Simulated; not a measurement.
# Rb2YBr6Na, r2SCAN with spin-orbit coupling: a self-consistent calculation at fixed positions

Program: an electronic-structure code (development build), plane waves with its own PAW datasets. The cell is a known structure type with other elements put in, at an estimated volume. It was generated, and needn't be a real material.

## Input

Lengths are in Å, energies in eV and positions fractional. Keys for the starting density, mixing and convergence are left out.

```yaml
crystal:
  lattice:
    - [0.0, 5.519026, 5.519026]
    - [5.519026, 0.0, 5.519026]
    - [5.519026, 5.519026, 0.0]
  atoms:
    - { symbol: Rb, position: [0.25, 0.25, 0.25] }
    - { symbol: Rb, position: [0.75, 0.75, 0.75] }
    - { symbol: "Y", position: [0.0, 0.0, 0.0] }
    - { symbol: Br, position: [0.7561, 0.2439, 0.2439] }
    - { symbol: Br, position: [0.2439, 0.7561, 0.2439] }
    - { symbol: Br, position: [0.2439, 0.7561, 0.7561] }
    - { symbol: Br, position: [0.7561, 0.2439, 0.7561] }
    - { symbol: Br, position: [0.2439, 0.2439, 0.7561] }
    - { symbol: Br, position: [0.7561, 0.7561, 0.2439] }
    - { symbol: Na, position: [0.5, 0.5, 0.5] }
kpoints:
  mp_grid: { grid: [3, 3, 3], shift: [0.0, 0.0, 0.0] }
magnetization:
  noncollinear: true
  spin_orbit: true
scf:
  occupations: { method: fermi_dirac }
hamiltonian:
  pseudopotentials: { kind: paw_fr }
  xc: r2scan
total_charge: -1
basis:
  ecutwfc: 500
```

## Result

- Free energy: -28641.3296 eV per cell, -2864.1330 eV per atom (its zero depends on the PAW datasets)
- Energy extrapolated to zero smearing: -28641.2451 eV per cell
- Valence electrons: 81
- k-points at the start of the run: 4
- Spin: spinor wavefunctions, with every site's spin moment under 0.01 μB

Electrons near each atom are the smooth valence density's integral over a sphere (radii in Å: Rb 1.40, Y 1.40, Br 1.40, Na 1.40). The spheres may overlap, only waves up to 11 Å⁻¹ are summed, and the values aren't ionic charges.

| Atom | Electrons |
|---|---|
| Rb 1 | 7.44 |
| Rb 2 | 7.44 |
| Y 3 | 9.10 |
| Br 4 | 6.20 |
| Br 5 | 6.20 |
| Br 6 | 6.20 |
| Br 7 | 6.20 |
| Br 8 | 6.20 |
| Br 9 | 6.20 |
| Na 10 | 8.33 |

Long-wave Fourier components of the smooth valence density, as its integral over the cell times exp(-iG·r), in electrons:

| h k l | d, Å | Re | Im |
|---|---|---|---|
| 0 0 1 | 6.373 | 2.15 | 0.00 |
| 0 1 0 | 6.373 | 2.15 | 0.00 |
| 1 0 0 | 6.373 | 2.15 | 0.00 |
| 1 1 1 | 6.373 | 2.15 | 0.00 |
| 0 1 1 | 5.519 | 13.9 | 0.00 |
| 1 0 1 | 5.519 | 13.9 | 0.00 |
| 1 1 0 | 5.519 | 13.9 | 0.00 |
| 0 1 -1 | 3.902 | 16.4 | 0.00 |
| 1 0 -1 | 3.902 | 16.4 | 0.00 |
| 1 1 2 | 3.902 | 16.4 | 0.00 |
| 1 2 1 | 3.902 | 16.4 | 0.00 |
| 1 -1 0 | 3.902 | 16.4 | 0.00 |
| 2 1 1 | 3.902 | 16.4 | 0.00 |
| 0 1 2 | 3.328 | -1.27 | 0.00 |

A later search on this cell and these settings reached a state 2.2 meV per atom lower, so the state above isn't the ground state.
